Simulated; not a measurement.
# PdI2Cs2Br4, PBE: a self-consistent calculation at fixed positions

Program: an electronic-structure code (development build), plane waves with its own PAW datasets. The cell is strained, with displaced atoms. It was generated, and needn't be a real material.

## Input

Lengths are in Å, energies in eV and positions fractional. Keys for the starting density, mixing and convergence are left out.

```yaml
crystal:
  lattice:
    - [-4.317301, 4.014343, 4.616975]
    - [4.1614, -4.234807, 4.677305]
    - [4.330024, 4.247531, -4.822984]
  atoms:
    - { symbol: Pd, position: [0.966045, 0.995728, 0.98812] }
    - { symbol: I, position: [0.371542, 0.364389, 0.032346] }
    - { symbol: I, position: [0.633431, 0.631884, 0.016318] }
    - { symbol: Cs, position: [0.774913, 0.239698, 0.514241] }
    - { symbol: Cs, position: [0.243906, 0.760133, 0.501417] }
    - { symbol: Br, position: [0.230836, 0.214733, 0.430233] }
    - { symbol: Br, position: [0.203105, 0.788209, 0.002853] }
    - { symbol: Br, position: [0.820126, 0.802993, 0.627092] }
    - { symbol: Br, position: [0.771355, 0.200594, 0.980568] }
kpoints:
  mp_grid: { grid: [3, 3, 3], shift: [0.0, 0.5, 0.5] }
magnetization:
  spin_polarized: false
scf:
  occupations: { method: fermi_dirac }
  lower_state_search: "off"
hamiltonian:
  pseudopotentials: { kind: paw }
  xc: pbe
basis:
  ecutwfc: 420
```

## Result

- Free energy: -44480.2519 eV per cell, -4942.2502 eV per atom (its zero depends on the PAW datasets)
- Energy extrapolated to zero smearing: -44480.2513 eV per cell
- Valence electrons: 98
- k-points at the start of the run: 14
- Spin: not polarised

Electrons near each atom are the smooth valence density's integral over a sphere (radii in Å: Pd 1.40, I 1.40, Cs 1.40, Br 1.40). The spheres may overlap, only waves up to 11 Å⁻¹ are summed, and the values aren't ionic charges.

| Atom | Electrons |
|---|---|
| Pd 1 | 17.47 |
| I 2 | 15.12 |
| I 3 | 15.12 |
| Cs 4 | 6.68 |
| Cs 5 | 6.68 |
| Br 6 | 6.06 |
| Br 7 | 6.04 |
| Br 8 | 6.33 |
| Br 9 | 6.15 |

Long-wave Fourier components of the smooth valence density, as its integral over the cell times exp(-iG·r), in electrons:

| h k l | d, Å | Re | Im |
|---|---|---|---|
| 1 0 -1 | 6.372 | 3.43 | -0.19 |
| 0 1 -1 | 6.323 | 2.48 | -3.38 |
| 0 1 0 | 6.161 | 3.48 | 0.11 |
| 1 0 0 | 6.025 | 2.45 | 3.21 |
| 0 0 1 | 5.923 | 33.7 | -0.39 |
| 1 -1 0 | 5.912 | 33.1 | 1.29 |
| 1 1 -1 | 4.641 | 19.3 | 2.24 |
| 1 -1 -1 | 4.244 | 34.0 | 4.16 |
| 1 -1 1 | 4.127 | 32.5 | -0.67 |
| 1 1 -2 | 3.761 | 19.3 | -0.62 |
| 0 2 -1 | 3.671 | 18.6 | -0.14 |
| 2 0 -1 | 3.631 | 18.4 | 1.86 |
| 1 0 -2 | 3.564 | -3.64 | -4.43 |
| 1 1 0 | 3.554 | 19.6 | 4.85 |

This state isn't known to be the ground state.
